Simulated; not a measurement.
# Cs2P6Mo, PBE: a self-consistent calculation at fixed positions

Program: an electronic-structure code (development build), plane waves with its own PAW datasets. The cell is a known structure type with other elements put in, then strained and with its atoms displaced. It was generated, and needn't be a real material.

## Input

Lengths are in Å, energies in eV and positions fractional. Keys for the starting density, mixing and convergence are left out.

```yaml
crystal:
  lattice:
    - [0.002342, 4.943886, 4.835385]
    - [4.835934, 0.053591, 4.784136]
    - [4.747043, 4.803746, 0.142482]
  atoms:
    - { symbol: Cs, position: [0.258565, 0.243048, 0.253941] }
    - { symbol: Cs, position: [0.763011, 0.746258, 0.740803] }
    - { symbol: P, position: [0.788524, 0.222947, 0.21661] }
    - { symbol: P, position: [0.231196, 0.791225, 0.221919] }
    - { symbol: P, position: [0.213716, 0.769021, 0.775213] }
    - { symbol: P, position: [0.767588, 0.246219, 0.771554] }
    - { symbol: P, position: [0.229979, 0.230857, 0.76673] }
    - { symbol: P, position: [0.769006, 0.775045, 0.230291] }
    - { symbol: Mo, position: [0.00876, 0.999849, 0.997812] }
kpoints:
  mp_grid: { grid: [3, 3, 4], shift: [0.5, 0.0, 0.0] }
magnetization:
  spin_polarized: false
scf:
  occupations: { method: fermi_dirac }
  lower_state_search: "off"
hamiltonian:
  pseudopotentials: { kind: paw }
  xc: pbe
basis:
  ecutwfc: 420
```

## Result

- Free energy: -20824.4983 eV per cell, -2313.8331 eV per atom (its zero depends on the PAW datasets)
- Energy extrapolated to zero smearing: -20824.4149 eV per cell
- Valence electrons: 62
- k-points at the start of the run: 19
- Spin: not polarised

Electrons near each atom are the smooth valence density's integral over a sphere (radii in Å: Cs 1.40, P 1.39, Mo 1.40). The spheres may overlap, only waves up to 11 Å⁻¹ are summed, and the values aren't ionic charges.

| Atom | Electrons |
|---|---|
| Cs 1 | 6.74 |
| Cs 2 | 6.75 |
| P 3 | 4.56 |
| P 4 | 4.46 |
| P 5 | 4.43 |
| P 6 | 4.31 |
| P 7 | 4.50 |
| P 8 | 4.39 |
| Mo 9 | 14.05 |

Long-wave Fourier components of the smooth valence density, as its integral over the cell times exp(-iG·r), in electrons:

| h k l | d, Å | Re | Im |
|---|---|---|---|
| 1 1 1 | 5.609 | 14.5 | -0.51 |
| 1 0 0 | 5.603 | 15.2 | -0.66 |
| 0 1 0 | 5.525 | 14.8 | -0.08 |
| 0 0 1 | 5.389 | 14.2 | 0.23 |
| 1 0 1 | 4.843 | 6.55 | 0.18 |
| 0 1 1 | 4.789 | 6.68 | -1.43 |
| 1 1 0 | 4.735 | 6.47 | -0.74 |
| 2 1 1 | 3.457 | 12.3 | -0.95 |
| 1 -1 0 | 3.437 | 12.4 | -1.56 |
| 1 2 1 | 3.401 | 12.1 | -1.35 |
| 1 1 2 | 3.374 | 12.1 | -0.22 |
| 1 0 -1 | 3.334 | 12.0 | -1.11 |
| 0 1 -1 | 3.319 | 11.9 | 0.68 |
| 2 0 1 | 2.955 | 7.75 | -0.78 |

This state isn't known to be the ground state.
